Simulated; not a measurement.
# Cs2Cu2S8, PBE: a self-consistent calculation at fixed positions

Program: an electronic-structure code (development build), plane waves with its own PAW datasets. The cell is disordered. It was generated, and needn't be a real material.

## Input

Lengths are in Å, energies in eV and positions fractional. Keys for the starting density, mixing and convergence are left out.

```yaml
crystal:
  lattice:
    - [7.729696, -0.808529, 1.175214]
    - [-0.479074, 6.410979, -0.089218]
    - [-0.807492, -0.016665, 7.278259]
  atoms:
    - { symbol: Cs, position: [0.746676, 0.019108, 0.26164] }
    - { symbol: Cs, position: [0.17421, 0.600653, 0.097371] }
    - { symbol: Cu, position: [0.324537, 0.13142, 0.88203] }
    - { symbol: Cu, position: [0.630352, 0.492052, 0.033979] }
    - { symbol: S, position: [0.307984, 0.817011, 0.528823] }
    - { symbol: S, position: [0.562252, 0.65835, 0.663217] }
    - { symbol: S, position: [0.465955, 0.409024, 0.386973] }
    - { symbol: S, position: [0.650359, 0.054734, 0.762046] }
    - { symbol: S, position: [0.838198, 0.397576, 0.617993] }
    - { symbol: S, position: [0.208971, 0.109483, 0.301309] }
    - { symbol: S, position: [0.977132, 0.160008, 0.837652] }
    - { symbol: S, position: [0.869594, 0.753166, 0.800896] }
kpoints:
  mp_grid: { grid: [3, 3, 3], shift: [0.5, 0.0, 0.0] }
magnetization:
  spin_polarized: false
scf:
  occupations: { method: fermi_dirac }
  lower_state_search: "off"
hamiltonian:
  pseudopotentials: { kind: paw }
  xc: pbe
basis:
  ecutwfc: 420
```

## Result

- Free energy: -31802.9478 eV per cell, -2650.2457 eV per atom (its zero depends on the PAW datasets)
- Energy extrapolated to zero smearing: -31802.7927 eV per cell
- Valence electrons: 104
- k-points at the start of the run: 14
- Spin: not polarised

Electrons near each atom are the smooth valence density's integral over a sphere (radii in Å: Cs 1.40, Cu 1.40, S 1.32). The spheres may overlap, only waves up to 11 Å⁻¹ are summed, and the values aren't ionic charges.

| Atom | Electrons |
|---|---|
| Cs 1 | 6.69 |
| Cs 2 | 6.70 |
| Cu 3 | 17.88 |
| Cu 4 | 17.92 |
| S 5 | 4.91 |
| S 6 | 4.96 |
| S 7 | 4.92 |
| S 8 | 4.97 |
| S 9 | 4.92 |
| S 10 | 4.95 |
| S 11 | 5.00 |
| S 12 | 4.98 |

Long-wave Fourier components of the smooth valence density, as its integral over the cell times exp(-iG·r), in electrons:

| h k l | d, Å | Re | Im |
|---|---|---|---|
| 1 0 0 | 7.729 | -19.4 | 1.94 |
| 0 0 1 | 7.317 | 23.6 | 12.1 |
| 0 1 0 | 6.327 | -1.88 | -11.8 |
| 1 0 1 | 5.422 | -6.38 | 0.05 |
| 1 -1 0 | 5.388 | 15.3 | -20.5 |
| 1 0 -1 | 5.211 | -7.15 | 0.95 |
| 0 1 -1 | 4.787 | -10.6 | -18.7 |
| 0 1 1 | 4.784 | -3.27 | 0.50 |
| 1 1 0 | 4.518 | 1.16 | -13.8 |
| 1 -1 1 | 4.398 | 21.1 | -19.2 |
| 1 -1 -1 | 4.281 | 6.43 | -19.0 |
| 1 1 1 | 3.884 | 4.67 | -19.3 |
| 2 0 0 | 3.864 | -17.0 | -3.13 |
| 1 1 -1 | 3.806 | -12.0 | 8.83 |

This state isn't known to be the ground state.
